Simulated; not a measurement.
# TmHCl3, PBE: a self-consistent calculation at fixed positions

Program: an electronic-structure code (development build), plane waves with its own PAW datasets. The system is an isolated atom, molecule or cluster in a periodic box.

## Input

Lengths are in Å, energies in eV and positions fractional. Keys for the starting density, mixing and convergence are left out.

```yaml
crystal:
  lattice:
    - [15.281047, 0.0, 0.0]
    - [0.0, 15.281047, 0.0]
    - [0.0, 0.0, 15.281047]
  atoms:
    - { symbol: Tm, position: [0.5, 0.5, 0.5], spin: 2 }
    - { symbol: H, position: [0.63433072, 0.5, 0.5] }
    - { symbol: Cl, position: [0.5, 0.692523641, 0.5] }
    - { symbol: Cl, position: [0.307476359, 0.5, 0.5] }
    - { symbol: Cl, position: [0.5, 0.307476359, 0.5] }
kpoints:
  mp_grid: { grid: [1, 1, 1], shift: [0.0, 0.0, 0.0] }
magnetization:
  spin_polarized: true
scf:
  occupations: { method: gaussian, width: 0.044 }
hamiltonian:
  pseudopotentials: { kind: paw }
  xc: pbe
total_charge: 1
basis:
  ecutwfc: 420
```

## Result

- Free energy: -16159.4204 eV per cell, -3231.8841 eV per atom (its zero depends on the PAW datasets)
- Energy extrapolated to zero smearing: -16159.4203 eV per cell
- Valence electrons: 44
- k-points at the start of the run: 1
- Spin: collinear
- Total spin moment of the cell: about 4.0 μB

Electrons near each atom are the smooth valence density's integral over a sphere (radii in Å: Tm 1.40, H 0.66, Cl 1.28). The spheres may overlap, only waves up to 11 Å⁻¹ are summed, and the values aren't ionic charges. The spin moments are the program's own, from other spheres that don't overlap.

| Atom | Electrons | Spin moment, μB |
|---|---|---|
| Tm 1 | 20.51 | 1.51 |
| H 2 | 0.53 | 0.45 |
| Cl 3 | 5.93 | 0.52 |
| Cl 4 | 5.91 | 0.59 |
| Cl 5 | 5.93 | 0.52 |

Long-wave Fourier components of the smooth valence density, as its integral over the cell times exp(-iG·r), in electrons:

| h k l | d, Å | Re | Im |
|---|---|---|---|
| 0 0 1 | 15.281 | -43.1 | 0.00 |
| 0 1 0 | 15.281 | -34.2 | 0.00 |
| 1 0 0 | 15.281 | -38.3 | -5.67 |
| 0 1 1 | 10.805 | 33.6 | 0.00 |
| 0 1 -1 | 10.805 | 33.6 | 0.00 |
| 1 0 1 | 10.805 | 37.6 | 5.49 |
| 1 0 -1 | 10.805 | 37.6 | 5.49 |
| 1 1 0 | 10.805 | 29.0 | 5.51 |
| 1 -1 0 | 10.805 | 29.0 | 5.51 |
| 1 1 1 | 8.822 | -28.5 | -5.34 |
| 1 1 -1 | 8.822 | -28.5 | -5.34 |
| 1 -1 1 | 8.822 | -28.5 | -5.34 |
| 1 -1 -1 | 8.822 | -28.5 | -5.34 |
| 0 0 2 | 7.641 | 40.5 | 0.00 |

This state isn't known to be the ground state.
